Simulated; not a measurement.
# Pd3Na3Pb3, r2SCAN: a self-consistent calculation at fixed positions

Program: an electronic-structure code (development build), plane waves with its own PAW datasets. The cell is a known structure type with other elements put in, then strained and with its atoms displaced. It was generated, and needn't be a real material.

## Input

Lengths are in Å, energies in eV and positions fractional. Keys for the starting density, mixing and convergence are left out.

```yaml
crystal:
  lattice:
    - [7.35827, -0.035797, 0.002954]
    - [-3.710136, 6.476276, -0.040195]
    - [0.001462, -0.022129, 3.657585]
  atoms:
    - { symbol: Pd, position: [0.339667, 0.710739, 0.003369] }
    - { symbol: Pd, position: [0.651571, 0.325063, 0.089453] }
    - { symbol: Na, position: [0.616964, 0.01971, 0.559851] }
    - { symbol: Na, position: [0.347685, 0.444855, 0.477673] }
    - { symbol: Na, position: [0.003013, 0.624215, 0.634239] }
    - { symbol: Pb, position: [0.184381, 0.959469, 0.005279] }
    - { symbol: Pb, position: [0.707024, 0.75493, 0.068614] }
    - { symbol: Pb, position: [0.97255, 0.24302, 0.005312] }
    - { symbol: Pd, position: [0.013071, 0.035137, 0.432178] }
kpoints:
  mp_grid: { grid: [3, 3, 5], shift: [0.5, 0.0, 0.0] }
magnetization:
  spin_polarized: false
scf:
  occupations: { method: fermi_dirac }
  lower_state_search: "off"
hamiltonian:
  pseudopotentials: { kind: paw }
  xc: r2scan
basis:
  ecutwfc: 500
```

## Result

- Free energy: -61182.9102 eV per cell, -6798.1011 eV per atom (its zero depends on the PAW datasets)
- Energy extrapolated to zero smearing: -61182.8550 eV per cell
- Valence electrons: 123
- k-points at the start of the run: 23
- Spin: not polarised

Electrons near each atom are the smooth valence density's integral over a sphere (radii in Å: Pd 1.40, Na 1.40, Pb 1.40). The spheres may overlap, only waves up to 11 Å⁻¹ are summed, and the values aren't ionic charges.

| Atom | Electrons |
|---|---|
| Pd 1 | 17.46 |
| Pd 2 | 17.21 |
| Na 3 | 8.57 |
| Na 4 | 8.51 |
| Na 5 | 8.56 |
| Pb 6 | 12.51 |
| Pb 7 | 12.28 |
| Pb 8 | 12.41 |
| Pd 9 | 18.14 |

Long-wave Fourier components of the smooth valence density, as its integral over the cell times exp(-iG·r), in electrons:

| h k l | d, Å | Re | Im |
|---|---|---|---|
| 0 1 0 | 6.458 | 11.5 | 2.71 |
| 1 -1 0 | 6.420 | 3.08 | 6.95 |
| 1 0 0 | 6.367 | 8.76 | -0.56 |
| 1 -2 0 | 3.732 | 17.9 | 1.50 |
| 1 1 0 | 3.700 | 30.0 | -6.91 |
| 2 -1 0 | 3.679 | 21.1 | -2.51 |
| 0 0 1 | 3.657 | 20.1 | -10.3 |
| 0 2 0 | 3.229 | -4.15 | -1.52 |
| 2 -2 0 | 3.210 | 0.37 | 8.02 |
| 0 1 -1 | 3.199 | 0.05 | 8.87 |
| 1 -1 1 | 3.187 | -15.5 | -15.6 |
| 2 0 0 | 3.183 | 3.15 | -10.4 |
| 1 0 -1 | 3.179 | -15.8 | -1.69 |
| 1 -1 -1 | 3.169 | -13.0 | 7.48 |

This state isn't known to be the ground state.
